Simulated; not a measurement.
# La4V4O12, PBE +U: a self-consistent calculation at fixed positions

Program: an electronic-structure code (development build), plane waves with its own PAW datasets. The cell is a known structure type with other elements put in, at an estimated volume. It was generated, and needn't be a real material. It carries a charge of +2 e.

## Input

Lengths are in Å, energies in eV and positions fractional. Keys for the starting density, mixing and convergence are left out.

```yaml
crystal:
  lattice:
    - [0.0, 3.14116102, 8.88236747]
    - [5.44064978, 0.0, 0.0]
    - [0.0, -3.14117116, 4.44118374]
  atoms:
    - { symbol: La, position: [0.25, 0.0, 0.25] }
    - { symbol: La, position: [0.75, 0.5, 0.25] }
    - { symbol: La, position: [0.25, 0.5, 0.75] }
    - { symbol: La, position: [0.75, 0.0, 0.75] }
    - { symbol: V, position: [0.0, 0.0, 0.0] }
    - { symbol: V, position: [0.5, 0.5, 0.0] }
    - { symbol: V, position: [0.0, 0.5, 0.5] }
    - { symbol: V, position: [0.5, 0.0, 0.5] }
    - { symbol: O, position: [0.25, 0.5116, 0.25] }
    - { symbol: O, position: [0.75, 0.0116, 0.25] }
    - { symbol: O, position: [0.0058, 0.2442, 0.7384] }
    - { symbol: O, position: [0.5058, 0.7442, 0.7384] }
    - { symbol: O, position: [0.4942, 0.2442, 0.7616] }
    - { symbol: O, position: [0.9942, 0.7442, 0.7616] }
    - { symbol: O, position: [0.25, 0.9884, 0.75] }
    - { symbol: O, position: [0.75, 0.4884, 0.75] }
    - { symbol: O, position: [0.4942, 0.2558, 0.2616] }
    - { symbol: O, position: [0.9942, 0.7558, 0.2616] }
    - { symbol: O, position: [0.0058, 0.2558, 0.2384] }
    - { symbol: O, position: [0.5058, 0.7558, 0.2384] }
kpoints:
  mp_grid: { grid: [3, 4, 4], shift: [0.0, 0.0, 0.0] }
magnetization:
  spin_polarized: true
scf:
  occupations: { method: fermi_dirac, width: 0.1064 }
hamiltonian:
  pseudopotentials: { kind: paw }
  xc: pbe
  hubbard:
    projectors: all-electron-ortho-atomic
    sites: [{ species: V, l: d, u: 2.22, j: 0.97 }]
total_charge: 2
basis:
  ecutwfc: 420
```

## Result

- Free energy: -43513.6931 eV per cell, -2175.6847 eV per atom (its zero depends on the PAW datasets)
- Energy extrapolated to zero smearing: -43513.6154 eV per cell
- Valence electrons: 166
- k-points at the start of the run: 26 (the crystal's symmetry wasn't imposed)
- Spin: collinear
- Total spin moment of the cell: about 0.0 μB

Electrons near each atom are the smooth valence density's integral over a sphere (radii in Å: La 1.40, V 1.40, O 0.95). The spheres may overlap, only waves up to 11 Å⁻¹ are summed, and the values aren't ionic charges. The spin moments are the program's own, from other spheres that don't overlap.

| Atom | Electrons | Spin moment, μB |
|---|---|---|
| La 1 | 8.07 | 0.00 |
| La 2 | 8.07 | 0.00 |
| La 3 | 8.07 | 0.00 |
| La 4 | 8.07 | 0.00 |
| V 5 | 13.48 | -0.99 |
| V 6 | 13.48 | 0.99 |
| V 7 | 13.48 | -0.99 |
| V 8 | 13.48 | 0.99 |
| O 9 | 5.74 | 0.00 |
| O 10 | 5.74 | 0.00 |
| O 11 | 5.74 | 0.01 |
| O 12 | 5.74 | -0.01 |
| O 13 | 5.74 | -0.01 |
| O 14 | 5.74 | 0.01 |
| O 15 | 5.74 | 0.00 |
| O 16 | 5.74 | 0.00 |
| O 17 | 5.74 | -0.01 |
| O 18 | 5.74 | 0.01 |
| O 19 | 5.74 | 0.01 |
| O 20 | 5.74 | -0.01 |

Long-wave Fourier components of the smooth valence density, as the integral over the cell of the density times exp(-iG·r), in electrons:

| h k l | d, Å | Re | Im |
|---|---|---|---|
| 2 0 0 | 3.847 | 35.8 | 0.00 |
| 1 1 1 | 3.847 | 35.8 | 0.00 |
| 1 -1 1 | 3.847 | 35.8 | 0.00 |
| 1 1 -1 | 2.720 | 27.1 | 0.00 |
| 1 -1 -1 | 2.720 | 27.1 | 0.00 |
| 0 2 0 | 2.720 | 27.1 | 0.00 |
| 2 0 2 | 2.720 | 27.2 | 0.00 |
| 3 1 1 | 2.720 | 27.2 | 0.00 |
| 3 -1 1 | 2.720 | 27.2 | 0.00 |
| 0 2 1 | 2.320 | -0.06 | 0.00 |
| 0 2 -1 | 2.320 | 0.06 | 0.00 |
| 1 1 2 | 2.320 | -4.33 | 0.00 |
| 1 -1 2 | 2.320 | 4.33 | 0.00 |
| 3 1 0 | 2.320 | -4.32 | 0.00 |

This state isn't known to be the ground state.
